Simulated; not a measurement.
# MnAu3SbZn4Ag2, PBE: a self-consistent calculation at fixed positions

Program: an electronic-structure code (development build), plane waves with its own PAW datasets. The cell is a stack of two films. It was generated, and needn't be a real material.

## Input

Lengths are in Å, energies in eV and positions fractional. Keys for the starting density, mixing and convergence are left out.

```yaml
crystal:
  lattice:
    - [4.607455, -0.087067, -0.104778]
    - [2.37913, -4.030066, -0.05474]
    - [-0.27344, 0.007084, 11.531382]
  atoms:
    - { symbol: Mn, position: [0.323918, 0.993207, 0.237779] }
    - { symbol: Au, position: [0.993149, 0.669458, 0.158019] }
    - { symbol: Sb, position: [0.659029, 0.340313, 0.083732] }
    - { symbol: Zn, position: [0.123959, 0.908998, 0.553489] }
    - { symbol: Zn, position: [0.455255, 0.252766, 0.86624] }
    - { symbol: Zn, position: [0.445638, 0.254708, 0.400986] }
    - { symbol: Zn, position: [0.797076, 0.583476, 0.708831] }
    - { symbol: Ag, position: [0.777336, 0.590123, 0.481637] }
    - { symbol: Ag, position: [0.122688, 0.917172, 0.789201] }
    - { symbol: Au, position: [0.439649, 0.256082, 0.636423] }
    - { symbol: Au, position: [0.781535, 0.589236, 0.943332] }
kpoints:
  mp_grid: { grid: [5, 5, 2], shift: [0.5, 0.5, 0.0] }
magnetization:
  spin_polarized: false
scf:
  occupations: { method: fermi_dirac, width: 0.0494 }
  lower_state_search: "off"
hamiltonian:
  pseudopotentials: { kind: paw }
  xc: pbe
basis:
  ecutwfc: 420
```

## Result

- Free energy: -78284.5378 eV per cell, -7116.7762 eV per atom (its zero depends on the PAW datasets)
- Energy extrapolated to zero smearing: -78284.4840 eV per cell
- Valence electrons: 173
- k-points at the start of the run: 26
- Spin: not polarised

Electrons near each atom are the smooth valence density's integral over a sphere (radii in Å: Mn 1.40, Au 1.40, Sb 1.40, Zn 1.40, Ag 1.40). The spheres may overlap, only waves up to 11 Å⁻¹ are summed, and the values aren't ionic charges.

| Atom | Electrons |
|---|---|
| Mn 1 | 14.06 |
| Au 2 | 17.90 |
| Sb 3 | 13.38 |
| Zn 4 | 11.12 |
| Zn 5 | 11.24 |
| Zn 6 | 11.15 |
| Zn 7 | 11.24 |
| Ag 8 | 18.03 |
| Ag 9 | 18.03 |
| Au 10 | 17.85 |
| Au 11 | 18.10 |

Long-wave Fourier components of the smooth valence density, as its integral over the cell times exp(-iG·r), in electrons:

| h k l | d, Å | Re | Im |
|---|---|---|---|
| 0 0 1 | 11.522 | -0.76 | 15.9 |
| 0 0 2 | 5.761 | -0.64 | -13.0 |
| 1 1 0 | 4.051 | -15.0 | -0.38 |
| 0 1 0 | 3.984 | -13.7 | 3.40 |
| 1 0 0 | 3.921 | -2.82 | 8.40 |
| 1 1 -1 | 3.872 | 5.35 | -10.2 |
| 0 0 3 | 3.841 | -24.9 | 0.42 |
| 1 1 1 | 3.774 | 6.26 | 9.56 |
| 0 1 1 | 3.766 | -4.98 | 5.05 |
| 0 1 -1 | 3.765 | -11.6 | 3.72 |
| 1 0 -1 | 3.758 | 8.80 | 10.4 |
| 1 0 1 | 3.668 | 5.96 | 11.9 |
| 1 1 -2 | 3.380 | -12.5 | 1.62 |
| 1 0 -2 | 3.303 | -4.74 | 41.3 |

This state isn't known to be the ground state.
